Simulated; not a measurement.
# Fe4Ge4, a composed functional: a self-consistent calculation at fixed positions

Program: an electronic-structure code (development build), plane waves with its own PAW datasets. The cell is a known structure type with other elements put in, then strained and with its atoms displaced. It was generated, and needn't be a real material.

## Input

Lengths are in Å, energies in eV and positions fractional. Keys for the starting density, mixing and convergence are left out.

```yaml
crystal:
  lattice:
    - [5.821349, 0.004681, 0.038391]
    - [0.004223, 5.316996, 0.066678]
    - [0.02148, 0.041348, 3.196333]
  atoms:
    - { symbol: Fe, position: [0.172464, 0.027818, 0.224808] }
    - { symbol: Fe, position: [0.811506, 0.964545, 0.74588] }
    - { symbol: Fe, position: [0.68194, 0.493355, 0.781097] }
    - { symbol: Fe, position: [0.298303, 0.502254, 0.241384] }
    - { symbol: Ge, position: [0.602497, 0.188281, 0.288201] }
    - { symbol: Ge, position: [0.413336, 0.810565, 0.770081] }
    - { symbol: Ge, position: [0.089525, 0.29817, 0.736729] }
    - { symbol: Ge, position: [0.922052, 0.728257, 0.232539] }
kpoints:
  mp_grid: { grid: [3, 4, 6], shift: [0.0, 0.5, 0.5] }
magnetization:
  spin_polarized: false
scf:
  occupations: { method: fermi_dirac }
  lower_state_search: "off"
hamiltonian:
  pseudopotentials: { kind: paw }
  xc:
    exchange: { pbe: { weight: 1.0, kappa: 1.128, mu: 0.2524 } }
    correlation: { pbe: { weight: 1.0, beta: 0.0301 } }
basis:
  ecutwfc: 420
```

## Result

- Free energy: -35323.0296 eV per cell, -4415.3787 eV per atom (its zero depends on the PAW datasets)
- Energy extrapolated to zero smearing: -35322.8250 eV per cell
- Valence electrons: 120
- k-points at the start of the run: 36
- Spin: not polarised

Electrons near each atom are the smooth valence density's integral over a sphere (radii in Å: Fe 1.40, Ge 1.40). The spheres may overlap, only waves up to 11 Å⁻¹ are summed, and the values aren't ionic charges.

| Atom | Electrons |
|---|---|
| Fe 1 | 16.58 |
| Fe 2 | 16.72 |
| Fe 3 | 16.18 |
| Fe 4 | 16.28 |
| Ge 5 | 13.50 |
| Ge 6 | 13.48 |
| Ge 7 | 13.72 |
| Ge 8 | 13.90 |

Long-wave Fourier components of the smooth valence density, as its integral over the cell times exp(-iG·r), in electrons:

| h k l | d, Å | Re | Im |
|---|---|---|---|
| 1 0 0 | 5.821 | 2.84 | 0.22 |
| 0 1 0 | 5.316 | 3.30 | 0.76 |
| 1 1 0 | 3.928 | 5.86 | 2.82 |
| 1 -1 0 | 3.923 | 12.6 | 2.13 |
| 0 0 1 | 3.195 | 3.71 | 0.17 |
| 2 0 0 | 2.910 | -14.7 | -4.98 |
| 1 0 1 | 2.817 | -20.2 | -4.66 |
| 1 0 -1 | 2.785 | 21.4 | 1.67 |
| 0 1 1 | 2.770 | -4.26 | 3.18 |
| 0 1 -1 | 2.708 | 1.03 | 5.57 |
| 0 2 0 | 2.658 | 11.9 | 4.19 |
| 2 1 0 | 2.554 | -30.3 | 3.90 |
| 2 -1 0 | 2.551 | 36.2 | -0.69 |
| 1 1 1 | 2.513 | 29.3 | -7.29 |

This state isn't known to be the ground state.
